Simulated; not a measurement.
# COH4, PBE: a self-consistent calculation at fixed positions

Program: an electronic-structure code (development build), plane waves with its own PAW datasets. The system is an isolated atom, molecule or cluster in a periodic box.

## Input

Lengths are in Å, energies in eV and positions fractional. Keys for the starting density, mixing and convergence are left out.

```yaml
crystal:
  lattice:
    - [9.13745, 0.0, 0.0]
    - [0.0, 9.612839, 0.0]
    - [0.0, 0.0, 10.289522]
  atoms:
    - { symbol: C, position: [0.466048788, 0.518634093, 0.463805063] }
    - { symbol: O, position: [0.454790098, 0.395986786, 0.540259932] }
    - { symbol: H, position: [0.58341142, 0.536793928, 0.44600718] }
    - { symbol: H, position: [0.41658858, 0.497341011, 0.369944992] }
    - { symbol: H, position: [0.419435329, 0.604013214, 0.509155964] }
    - { symbol: H, position: [0.461129728, 0.425922649, 0.630055008] }
kpoints:
  mp_grid: { grid: [1, 1, 1], shift: [0.0, 0.0, 0.0] }
magnetization:
  spin_polarized: false
scf:
  occupations: { method: fixed }
  lower_state_search: "off"
hamiltonian:
  pseudopotentials: { kind: paw }
  xc: pbe
basis:
  ecutwfc: 420
```

## Result

- Free energy: -881.7777 eV per cell, -146.9629 eV per atom (its zero depends on the PAW datasets)
- Valence electrons: 14
- k-points at the start of the run: 1
- Spin: not polarised

Electrons near each atom are the smooth valence density's integral over a sphere (radii in Å: C 1.06, O 0.95, H 0.66). The spheres may overlap, only waves up to 11 Å⁻¹ are summed, and the values aren't ionic charges.

| Atom | Electrons |
|---|---|
| C 1 | 4.82 |
| O 2 | 5.96 |
| H 3 | 0.88 |
| H 4 | 0.89 |
| H 5 | 0.96 |
| H 6 | 1.05 |

Long-wave Fourier components of the smooth valence density, as its integral over the cell times exp(-iG·r), in electrons:

| h k l | d, Å | Re | Im |
|---|---|---|---|
| 0 0 1 | 10.290 | -12.6 | 0.28 |
| 0 1 0 | 9.613 | -11.8 | -2.88 |
| 1 0 0 | 9.137 | -12.6 | -3.12 |
| 0 1 1 | 7.024 | 11.9 | 2.70 |
| 0 1 -1 | 7.024 | 9.31 | 2.54 |
| 1 0 1 | 6.832 | 11.6 | 2.44 |
| 1 0 -1 | 6.832 | 11.2 | 3.11 |
| 1 1 0 | 6.623 | 9.76 | 5.25 |
| 1 -1 0 | 6.623 | 11.5 | -0.16 |
| 1 1 1 | 5.569 | -10.1 | -4.99 |
| 1 1 -1 | 5.569 | -7.51 | -4.44 |
| 1 -1 1 | 5.569 | -9.29 | 0.49 |
| 1 -1 -1 | 5.569 | -11.4 | -0.07 |
| 0 0 2 | 5.145 | 9.35 | -0.68 |

This state isn't known to be the ground state.
